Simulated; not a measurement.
# SeO4Zn, r2SCAN: a self-consistent calculation at fixed positions

Program: an electronic-structure code (development build), plane waves with its own PAW datasets. The cell is a known structure type with other elements put in, at an estimated volume. It was generated, and needn't be a real material.

## Input

Lengths are in Å, energies in eV and positions fractional. Keys for the starting density, mixing and convergence are left out.

```yaml
crystal:
  lattice:
    - [0.0, 3.671268, 3.671268]
    - [3.671268, 0.0, 3.671268]
    - [3.671268, 3.671268, 0.0]
  atoms:
    - { symbol: Se, position: [0.0, 0.0, 0.0] }
    - { symbol: O, position: [0.88, 0.88, 0.88] }
    - { symbol: O, position: [0.88, 0.88, 0.36] }
    - { symbol: O, position: [0.36, 0.88, 0.88] }
    - { symbol: O, position: [0.88, 0.36, 0.88] }
    - { symbol: Zn, position: [0.75, 0.75, 0.75] }
kpoints:
  mp_grid: { grid: [4, 4, 4], shift: [0.0, 0.0, 0.0] }
magnetization:
  spin_polarized: false
scf:
  occupations: { method: fermi_dirac }
  lower_state_search: "off"
hamiltonian:
  pseudopotentials: { kind: paw }
  xc: r2scan
basis:
  ecutwfc: 500
```

## Result

- Free energy: -11069.0092 eV per cell, -1844.8349 eV per atom (its zero depends on the PAW datasets)
- Energy extrapolated to zero smearing: -11069.0092 eV per cell
- Valence electrons: 52
- k-points at the start of the run: 8
- Spin: not polarised

Electrons near each atom are the smooth valence density's integral over a sphere (radii in Å: Se 1.40, O 0.95, Zn 1.40). The spheres may overlap, only waves up to 11 Å⁻¹ are summed, and the values aren't ionic charges.

| Atom | Electrons |
|---|---|
| Se 1 | 20.51 |
| O 2 | 6.21 |
| O 3 | 6.21 |
| O 4 | 6.21 |
| O 5 | 6.21 |
| Zn 6 | 14.82 |

Long-wave Fourier components of the smooth valence density, as the integral over the cell of the density times exp(-iG·r), in electrons:

| h k l | d, Å | Re | Im |
|---|---|---|---|
| 0 0 1 | 4.239 | 20.6 | 16.5 |
| 0 1 0 | 4.239 | 20.6 | 16.5 |
| 1 0 0 | 4.239 | 20.6 | 16.5 |
| 1 1 1 | 4.239 | 20.6 | -16.5 |
| 0 1 1 | 3.671 | 3.77 | 0.00 |
| 1 0 1 | 3.671 | 3.77 | 0.00 |
| 1 1 0 | 3.671 | 3.77 | 0.00 |
| 1 2 1 | 2.596 | 17.3 | 0.00 |
| 2 1 1 | 2.596 | 17.3 | 0.00 |
| 0 1 -1 | 2.596 | 17.3 | 0.00 |
| 1 0 -1 | 2.596 | 17.3 | 0.00 |
| 1 1 2 | 2.596 | 17.3 | 0.00 |
| 1 -1 0 | 2.596 | 17.3 | 0.00 |
| 1 2 2 | 2.214 | 3.72 | 1.86 |

This state isn't known to be the ground state.
